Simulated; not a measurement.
# NaCuZr2F11, PBEsol: a self-consistent calculation at fixed positions

Program: an electronic-structure code (development build), plane waves with its own PAW datasets. The cell is a known structure type with other elements put in, at an estimated volume. It was generated, and needn't be a real material.

## Input

Lengths are in Å, energies in eV and positions fractional. Keys for the starting density, mixing and convergence are left out.

```yaml
crystal:
  lattice:
    - [4.479108, 3.322729, 0.0]
    - [4.479108, -3.322729, 0.0]
    - [3.381243, 0.0, -6.877647]
  atoms:
    - { symbol: Na, position: [0.0, 0.0, 0.0] }
    - { symbol: Cu, position: [0.0, 0.0, 0.5] }
    - { symbol: Zr, position: [0.50534, 0.50534, 0.76385] }
    - { symbol: Zr, position: [0.49466, 0.49466, 0.23615] }
    - { symbol: F, position: [0.5, 0.5, 0.5] }
    - { symbol: F, position: [0.3293, 0.6707, 0.0] }
    - { symbol: F, position: [0.6707, 0.3293, 0.0] }
    - { symbol: F, position: [0.2472, 0.2472, 0.3502] }
    - { symbol: F, position: [0.7528, 0.7528, 0.6498] }
    - { symbol: F, position: [0.267, 0.267, 0.8911] }
    - { symbol: F, position: [0.733, 0.733, 0.1089] }
    - { symbol: F, position: [0.222, 0.8098, 0.6862] }
    - { symbol: F, position: [0.1902, 0.778, 0.3138] }
    - { symbol: F, position: [0.778, 0.1902, 0.3138] }
    - { symbol: F, position: [0.8098, 0.222, 0.6862] }
kpoints:
  mp_grid: { grid: [4, 4, 3], shift: [0.0, 0.0, 0.5] }
magnetization:
  spin_polarized: false
scf:
  occupations: { method: gaussian, width: 0.1069 }
  lower_state_search: "off"
hamiltonian:
  pseudopotentials: { kind: paw }
  xc: pbesol
basis:
  ecutwfc: 420
```

## Result

- Free energy: -25143.2000 eV per cell, -1676.2133 eV per atom (its zero depends on the PAW datasets)
- Energy extrapolated to zero smearing: -25143.1644 eV per cell
- Valence electrons: 129
- k-points at the start of the run: 17
- Spin: not polarised

Electrons near each atom are the smooth valence density's integral over a sphere (radii in Å: Na 1.40, Cu 1.40, Zr 1.40, F 0.96). The spheres may overlap, only waves up to 11 Å⁻¹ are summed, and the values aren't ionic charges.

| Atom | Electrons |
|---|---|
| Na 1 | 8.50 |
| Cu 2 | 18.67 |
| Zr 3 | 10.64 |
| Zr 4 | 10.64 |
| F 5 | 6.79 |
| F 6 | 6.77 |
| F 7 | 6.77 |
| F 8 | 6.74 |
| F 9 | 6.74 |
| F 10 | 6.75 |
| F 11 | 6.75 |
| F 12 | 6.73 |
| F 13 | 6.73 |
| F 14 | 6.73 |
| F 15 | 6.73 |

Long-wave Fourier components of the smooth valence density, as its integral over the cell times exp(-iG·r), in electrons:

| h k l | d, Å | Re | Im |
|---|---|---|---|
| 0 0 1 | 6.878 | -8.97 | 0.00 |
| 0 1 0 | 5.122 | 0.39 | 0.00 |
| 1 0 0 | 5.122 | 0.39 | 0.00 |
| 0 1 1 | 4.806 | -16.2 | 0.00 |
| 1 0 1 | 4.806 | -16.2 | 0.00 |
| 1 1 1 | 4.423 | -9.28 | 0.00 |
| 1 1 0 | 4.020 | 56.4 | 0.00 |
| 0 1 -1 | 3.646 | -10.9 | 0.00 |
| 1 0 -1 | 3.646 | -10.9 | 0.00 |
| 1 1 2 | 3.479 | 6.67 | 0.00 |
| 0 0 2 | 3.439 | 9.12 | 0.00 |
| 1 -1 0 | 3.323 | 37.6 | 0.00 |
| 0 1 2 | 3.319 | 40.3 | 0.00 |
| 1 0 2 | 3.319 | 40.3 | 0.00 |

This state isn't known to be the ground state.
